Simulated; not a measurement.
# B2Co4O8, PBE +U: a self-consistent calculation at fixed positions

Program: an electronic-structure code (development build), plane waves with its own PAW datasets. The cell is a known structure type with other elements put in, at an estimated volume. It was generated, and needn't be a real material.

## Input

Lengths are in Å, energies in eV and positions fractional. Keys for the starting density, mixing and convergence are left out.

```yaml
crystal:
  lattice:
    - [0.0, 5.23278256, 0.0]
    - [4.54807683, -2.61639128, 0.0]
    - [0.0, 0.0, -4.09916374]
  atoms:
    - { symbol: B, position: [0.3309, 0.6618, 0.1462], spin: 0.0 }
    - { symbol: B, position: [0.6691, 0.3382, 0.8538], spin: 0.0 }
    - { symbol: Co, position: [0.0, 0.0, 0.5], spin: 3.0 }
    - { symbol: Co, position: [0.5, 0.0, 0.5], spin: 3.0 }
    - { symbol: Co, position: [0.5, 0.5, 0.5], spin: 3.0 }
    - { symbol: Co, position: [0.0, 0.5, 0.5], spin: 3.0 }
    - { symbol: O, position: [0.8292, 0.6584, 0.7781], spin: 0.0 }
    - { symbol: O, position: [0.1708, 0.3416, 0.2219], spin: 0.0 }
    - { symbol: O, position: [0.3337, 0.6674, 0.7837], spin: 0.0 }
    - { symbol: O, position: [0.6663, 0.3326, 0.2163], spin: 0.0 }
    - { symbol: O, position: [0.347, 0.1728, 0.7804], spin: 0.0 }
    - { symbol: O, position: [0.1742, 0.8272, 0.2196], spin: 0.0 }
    - { symbol: O, position: [0.653, 0.8272, 0.2196], spin: 0.0 }
    - { symbol: O, position: [0.8258, 0.1728, 0.7804], spin: 0.0 }
kpoints:
  mp_grid: { grid: [4, 4, 5], shift: [0.0, 0.5, 0.0] }
magnetization:
  spin_polarized: true
scf:
  occupations: { method: fermi_dirac }
hamiltonian:
  pseudopotentials: { kind: paw }
  xc: pbe
  hubbard:
    projectors: all-electron-ortho-atomic
    sites: [{ species: Co, l: d, u_eff: 4.44 }]
basis:
  ecutwfc: 420
```

## Result

- Free energy: -25338.1817 eV per cell, -1809.8701 eV per atom (its zero depends on the PAW datasets)
- Energy extrapolated to zero smearing: -25338.1570 eV per cell
- Valence electrons: 122
- k-points at the start of the run: 40 (the crystal's symmetry wasn't imposed)
- Spin: collinear
- Total spin moment of the cell: about 4.0 μB

Electrons near each atom are the smooth valence density's integral over a sphere (radii in Å: B 1.15, Co 1.39, O 0.95). The spheres may overlap, only waves up to 11 Å⁻¹ are summed, and the values aren't ionic charges. The spin moments are the program's own, from other spheres that don't overlap.

| Atom | Electrons | Spin moment, μB |
|---|---|---|
| B 1 | 5.15 | 0.02 |
| B 2 | 5.15 | 0.02 |
| Co 3 | 17.65 | 2.48 |
| Co 4 | 18.73 | 0.07 |
| Co 5 | 18.71 | 0.10 |
| Co 6 | 18.80 | 0.80 |
| O 7 | 5.93 | 0.03 |
| O 8 | 5.93 | 0.03 |
| O 9 | 5.94 | 0.02 |
| O 10 | 5.94 | 0.02 |
| O 11 | 5.91 | 0.02 |
| O 12 | 5.93 | 0.03 |
| O 13 | 5.91 | 0.02 |
| O 14 | 5.93 | 0.03 |

Long-wave Fourier components of the smooth valence density, as its integral over the cell times exp(-iG·r), in electrons:

| h k l | d, Å | Re | Im |
|---|---|---|---|
| 0 1 0 | 4.548 | -3.30 | 0.00 |
| 1 0 0 | 4.536 | -3.32 | 0.00 |
| 1 -1 0 | 4.536 | -3.47 | 0.00 |
| 0 0 1 | 4.099 | -46.6 | 0.00 |
| 0 1 1 | 3.045 | 1.36 | 0.00 |
| 0 1 -1 | 3.045 | -3.00 | 0.00 |
| 1 0 1 | 3.041 | -3.61 | 0.00 |
| 1 0 -1 | 3.041 | 1.34 | 0.00 |
| 1 -1 1 | 3.041 | 1.48 | 0.00 |
| 1 -1 -1 | 3.041 | -3.39 | 0.00 |
| 1 1 0 | 2.623 | 1.86 | 0.00 |
| 1 -2 0 | 2.623 | 2.04 | 0.00 |
| 2 -1 0 | 2.616 | 1.91 | 0.00 |
| 0 2 0 | 2.274 | 27.3 | 0.00 |

This state isn't known to be the ground state.
